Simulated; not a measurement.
# Y2H2Cl2, PBE: a self-consistent calculation at fixed positions

Program: an electronic-structure code (development build), plane waves with its own PAW datasets. The cell is a known structure type with other elements put in, then strained and with its atoms displaced. It was generated, and needn't be a real material.

## Input

Lengths are in Å, energies in eV and positions fractional. Keys for the starting density, mixing and convergence are left out.

```yaml
crystal:
  lattice:
    - [3.975249, -0.020254, 0.070189]
    - [-0.020254, 3.944155, 0.032672]
    - [0.119167, 0.055471, 7.094775]
  atoms:
    - { symbol: "Y", position: [0.006525, 0.506754, 0.191091] }
    - { symbol: "Y", position: [0.460354, 0.942168, 0.787429] }
    - { symbol: H, position: [0.015549, 0.993655, 0.012176] }
    - { symbol: H, position: [0.515196, 0.500832, 0.986738] }
    - { symbol: Cl, position: [0.004544, 0.53027, 0.664953] }
    - { symbol: Cl, position: [0.48806, 0.973968, 0.352822] }
kpoints:
  mp_grid: { grid: [5, 5, 3], shift: [0.0, 0.0, 0.0] }
magnetization:
  spin_polarized: false
scf:
  occupations: { method: fermi_dirac }
  lower_state_search: "off"
hamiltonian:
  pseudopotentials: { kind: paw }
  xc: pbe
basis:
  ecutwfc: 420
```

## Result

- Free energy: -9894.2947 eV per cell, -1649.0491 eV per atom (its zero depends on the PAW datasets)
- Energy extrapolated to zero smearing: -9894.2140 eV per cell
- Valence electrons: 38
- k-points at the start of the run: 38
- Spin: not polarised

Electrons near each atom are the smooth valence density's integral over a sphere (radii in Å: Y 1.40, H 0.66, Cl 1.28). The spheres may overlap, only waves up to 11 Å⁻¹ are summed, and the values aren't ionic charges.

| Atom | Electrons |
|---|---|
| Y 1 | 8.78 |
| Y 2 | 8.85 |
| H 3 | 0.64 |
| H 4 | 0.63 |
| Cl 5 | 6.27 |
| Cl 6 | 6.23 |

Long-wave Fourier components of the smooth valence density, as its integral over the cell times exp(-iG·r), in electrons:

| h k l | d, Å | Re | Im |
|---|---|---|---|
| 0 0 1 | 7.091 | 0.67 | 0.78 |
| 1 0 0 | 3.973 | 0.20 | -2.52 |
| 0 1 0 | 3.944 | -0.42 | 4.51 |
| 0 0 2 | 3.545 | -11.6 | -1.01 |
| 1 0 1 | 3.518 | 2.32 | -4.83 |
| 0 1 1 | 3.471 | -3.30 | 4.00 |
| 0 1 -1 | 3.423 | 0.76 | -4.29 |
| 1 0 -1 | 3.416 | 0.11 | 4.30 |
| 1 -1 0 | 2.814 | -14.6 | 0.15 |
| 1 1 0 | 2.784 | -13.4 | -2.53 |
| 1 0 2 | 2.692 | 0.49 | -9.52 |
| 0 1 2 | 2.658 | -0.40 | 8.00 |
| 1 -1 1 | 2.627 | 1.90 | -0.27 |
| 1 1 1 | 2.624 | 3.70 | -0.04 |

This state isn't known to be the ground state.
